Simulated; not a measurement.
# Mg2Sb2Sr, r2SCAN: a self-consistent calculation at fixed positions

Program: an electronic-structure code (development build), plane waves with its own PAW datasets. The cell is a known structure type with other elements put in, then strained and with its atoms displaced. It was generated, and needn't be a real material.

## Input

Lengths are in Å, energies in eV and positions fractional. Keys for the starting density, mixing and convergence are left out.

```yaml
crystal:
  lattice:
    - [2.367546, 4.096711, 0.000942]
    - [-2.359474, 4.09205, -8.8e-05]
    - [0.001748, 0.000837, 8.015731]
  atoms:
    - { symbol: Mg, position: [0.331801, 0.337642, 0.613918] }
    - { symbol: Mg, position: [0.661134, 0.699572, 0.374861] }
    - { symbol: Sb, position: [0.297104, 0.322963, 0.255645] }
    - { symbol: Sb, position: [0.703442, 0.648877, 0.731247] }
    - { symbol: Sr, position: [0.996956, 0.998972, 0.005272] }
kpoints:
  mp_grid: { grid: [5, 5, 3], shift: [0.0, 0.0, 0.0] }
magnetization:
  spin_polarized: false
scf:
  occupations: { method: fermi_dirac }
  lower_state_search: "off"
hamiltonian:
  pseudopotentials: { kind: paw }
  xc: r2scan
basis:
  ecutwfc: 500
```

## Result

- Free energy: -20410.6247 eV per cell, -4082.1249 eV per atom (its zero depends on the PAW datasets)
- Energy extrapolated to zero smearing: -20410.6246 eV per cell
- Valence electrons: 60
- k-points at the start of the run: 38
- Spin: not polarised

Electrons near each atom are the smooth valence density's integral over a sphere (radii in Å: Mg 1.40, Sb 1.40, Sr 1.40). The spheres may overlap, only waves up to 11 Å⁻¹ are summed, and the values aren't ionic charges.

| Atom | Electrons |
|---|---|
| Mg 1 | 8.86 |
| Mg 2 | 8.88 |
| Sb 3 | 13.31 |
| Sb 4 | 13.28 |
| Sr 5 | 7.96 |

Long-wave Fourier components of the smooth valence density, as the integral over the cell of the density times exp(-iG·r), in electrons:

| h k l | d, Å | Re | Im |
|---|---|---|---|
| 0 0 1 | 8.016 | -7.10 | -0.83 |
| 1 0 0 | 4.097 | -8.40 | -0.06 |
| 1 1 0 | 4.094 | -17.6 | -0.29 |
| 0 1 0 | 4.090 | -12.0 | -0.23 |
| 0 0 2 | 4.008 | -14.6 | -2.14 |
| 1 0 1 | 3.649 | 0.86 | 0.00 |
| 1 0 -1 | 3.648 | 22.6 | -0.54 |
| 1 1 1 | 3.647 | 19.7 | 2.21 |
| 1 1 -1 | 3.646 | 6.04 | -2.25 |
| 0 1 -1 | 3.644 | 19.4 | 1.83 |
| 0 1 1 | 3.643 | 2.97 | -3.48 |
| 1 0 2 | 2.866 | -0.58 | -0.75 |
| 1 0 -2 | 2.864 | 18.1 | -0.35 |
| 1 1 2 | 2.864 | 24.3 | 1.10 |

This state isn't known to be the ground state.
